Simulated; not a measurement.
# Yb4Ge8Li4, PBE: a self-consistent calculation at fixed positions

Program: an electronic-structure code (development build), plane waves with its own PAW datasets. The cell is strained, with displaced atoms. It was generated, and needn't be a real material.

## Input

Lengths are in Å, energies in eV and positions fractional. Keys for the starting density, mixing and convergence are left out.

```yaml
crystal:
  lattice:
    - [7.764616, -0.210499, -0.127427]
    - [-0.10294, 3.949898, 0.014838]
    - [-0.168919, 0.04022, 10.609972]
  atoms:
    - { symbol: Yb, position: [0.141997, 0.238812, 0.360129] }
    - { symbol: Yb, position: [0.358347, 0.748143, 0.863561] }
    - { symbol: Yb, position: [0.633836, 0.249334, 0.134405] }
    - { symbol: Yb, position: [0.869067, 0.752106, 0.640196] }
    - { symbol: Ge, position: [0.151752, 0.247154, 0.678916] }
    - { symbol: Ge, position: [0.349192, 0.7586, 0.181747] }
    - { symbol: Ge, position: [0.652686, 0.247177, 0.815073] }
    - { symbol: Ge, position: [0.852479, 0.755848, 0.31998] }
    - { symbol: Ge, position: [0.237954, 0.250103, 0.06587] }
    - { symbol: Ge, position: [0.265058, 0.748404, 0.565244] }
    - { symbol: Ge, position: [0.731686, 0.254819, 0.44077] }
    - { symbol: Ge, position: [0.769762, 0.759411, 0.936628] }
    - { symbol: Li, position: [0.493275, 0.23147, 0.61413] }
    - { symbol: Li, position: [0.008516, 0.742788, 0.107862] }
    - { symbol: Li, position: [0.982542, 0.249, 0.886913] }
    - { symbol: Li, position: [0.507553, 0.753471, 0.388452] }
kpoints:
  mp_grid: { grid: [3, 5, 2], shift: [0.5, 0.0, 0.5] }
magnetization:
  spin_polarized: false
scf:
  occupations: { method: fermi_dirac }
  lower_state_search: "off"
hamiltonian:
  pseudopotentials: { kind: paw }
  xc: pbe
basis:
  ecutwfc: 420
```

## Result

- Free energy: -90367.1940 eV per cell, -5647.9496 eV per atom (its zero depends on the PAW datasets)
- Energy extrapolated to zero smearing: -90366.9562 eV per cell
- Valence electrons: 220
- k-points at the start of the run: 15
- Spin: not polarised

Electrons near each atom are the smooth valence density's integral over a sphere (radii in Å: Yb 1.40, Ge 1.40, Li 1.40). The spheres may overlap, only waves up to 11 Å⁻¹ are summed, and the values aren't ionic charges.

| Atom | Electrons |
|---|---|
| Yb 1 | 22.00 |
| Yb 2 | 22.00 |
| Yb 3 | 22.01 |
| Yb 4 | 22.01 |
| Ge 5 | 13.07 |
| Ge 6 | 13.09 |
| Ge 7 | 13.05 |
| Ge 8 | 13.01 |
| Ge 9 | 13.07 |
| Ge 10 | 13.06 |
| Ge 11 | 13.00 |
| Ge 12 | 13.04 |
| Li 13 | 2.89 |
| Li 14 | 2.86 |
| Li 15 | 2.90 |
| Li 16 | 2.87 |

Long-wave Fourier components of the smooth valence density, as its integral over the cell times exp(-iG·r), in electrons:

| h k l | d, Å | Re | Im |
|---|---|---|---|
| 0 0 1 | 10.606 | 0.32 | 0.68 |
| 1 0 0 | 7.753 | 0.40 | -1.76 |
| 1 0 -1 | 6.357 | -34.9 | -1.16 |
| 1 0 1 | 6.166 | -37.3 | 1.77 |
| 0 0 2 | 5.303 | -9.24 | -1.39 |
| 1 0 -2 | 4.444 | 2.05 | 0.62 |
| 1 0 2 | 4.313 | -4.29 | 1.55 |
| 0 1 0 | 3.946 | 3.34 | 0.02 |
| 2 0 0 | 3.877 | -59.6 | 1.17 |
| 0 1 1 | 3.705 | -27.8 | -0.76 |
| 0 1 -1 | 3.691 | 27.1 | 1.33 |
| 2 0 -1 | 3.679 | 21.5 | 1.49 |
| 2 0 1 | 3.604 | -22.3 | 0.95 |
| 1 -1 0 | 3.594 | 0.16 | -2.84 |

This state isn't known to be the ground state.
